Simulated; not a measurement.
# Pb2SrAl2CuKNa2O2, LDA: a self-consistent calculation at fixed positions

Program: an electronic-structure code (development build), plane waves with its own PAW datasets. The cell is a stack of two films. It was generated, and needn't be a real material.

## Input

Lengths are in Å, energies in eV and positions fractional. Keys for the starting density, mixing and convergence are left out.

```yaml
crystal:
  lattice:
    - [4.282277, 0.020815, -0.122199]
    - [0.020815, 4.417318, 0.047282]
    - [-0.331608, 0.128307, 11.674063]
  atoms:
    - { symbol: Pb, position: [0.917586, 0.490371, 0.303435] }
    - { symbol: Pb, position: [0.909428, 0.469807, 0.05026] }
    - { symbol: Sr, position: [0.403923, 0.004448, 0.171822] }
    - { symbol: Al, position: [0.434098, 0.5185, 0.403538] }
    - { symbol: Al, position: [0.91689, 0.981795, 0.411826] }
    - { symbol: Cu, position: [0.742929, 0.273502, 0.711986] }
    - { symbol: K, position: [0.179018, 0.780498, 0.613739] }
    - { symbol: Na, position: [0.212804, 0.298483, 0.898673] }
    - { symbol: Na, position: [0.714853, 0.816626, 0.899541] }
    - { symbol: O, position: [0.750035, 0.278105, 0.841051] }
    - { symbol: O, position: [0.705519, 0.312535, 0.559259] }
kpoints:
  mp_grid: { grid: [4, 4, 2], shift: [0.5, 0.5, 0.5] }
magnetization:
  spin_polarized: false
scf:
  occupations: { method: fermi_dirac }
  lower_state_search: "off"
hamiltonian:
  pseudopotentials: { kind: paw }
  xc: lda
basis:
  ecutwfc: 420
```

## Result

- Free energy: -39766.0504 eV per cell, -3615.0955 eV per atom (its zero depends on the PAW datasets)
- Energy extrapolated to zero smearing: -39765.9731 eV per cell
- Valence electrons: 102
- k-points at the start of the run: 16
- Spin: not polarised

Electrons near each atom are the smooth valence density's integral over a sphere (radii in Å: Pb 1.40, Sr 1.40, Al 1.40, Cu 1.40, K 1.40, Na 1.40, O 0.95). The spheres may overlap, only waves up to 11 Å⁻¹ are summed, and the values aren't ionic charges.

| Atom | Electrons |
|---|---|
| Pb 1 | 12.60 |
| Pb 2 | 12.29 |
| Sr 3 | 8.13 |
| Al 4 | 2.26 |
| Al 5 | 2.15 |
| Cu 6 | 20.46 |
| K 7 | 7.93 |
| Na 8 | 8.77 |
| Na 9 | 8.67 |
| O 10 | 5.94 |
| O 11 | 5.55 |

Long-wave Fourier components of the smooth valence density, as its integral over the cell times exp(-iG·r), in electrons:

| h k l | d, Å | Re | Im |
|---|---|---|---|
| 0 0 1 | 11.658 | 9.13 | 13.2 |
| 0 0 2 | 5.829 | -10.2 | -1.34 |
| 0 1 0 | 4.416 | -17.0 | -22.9 |
| 1 0 0 | 4.277 | 12.5 | 27.9 |
| 0 1 1 | 4.160 | 15.4 | 2.75 |
| 0 1 -1 | 4.100 | -18.3 | -5.46 |
| 1 0 -1 | 4.091 | 17.4 | 5.66 |
| 1 0 1 | 3.943 | -12.9 | -4.89 |
| 0 0 3 | 3.886 | 9.78 | 7.95 |
| 0 1 2 | 3.558 | -2.46 | 8.69 |
| 1 0 -2 | 3.546 | 4.49 | -13.8 |
| 0 1 -2 | 3.483 | -0.76 | 16.1 |
| 1 0 2 | 3.358 | 0.79 | -7.87 |
| 1 1 0 | 3.089 | 0.16 | -11.4 |

This state isn't known to be the ground state.
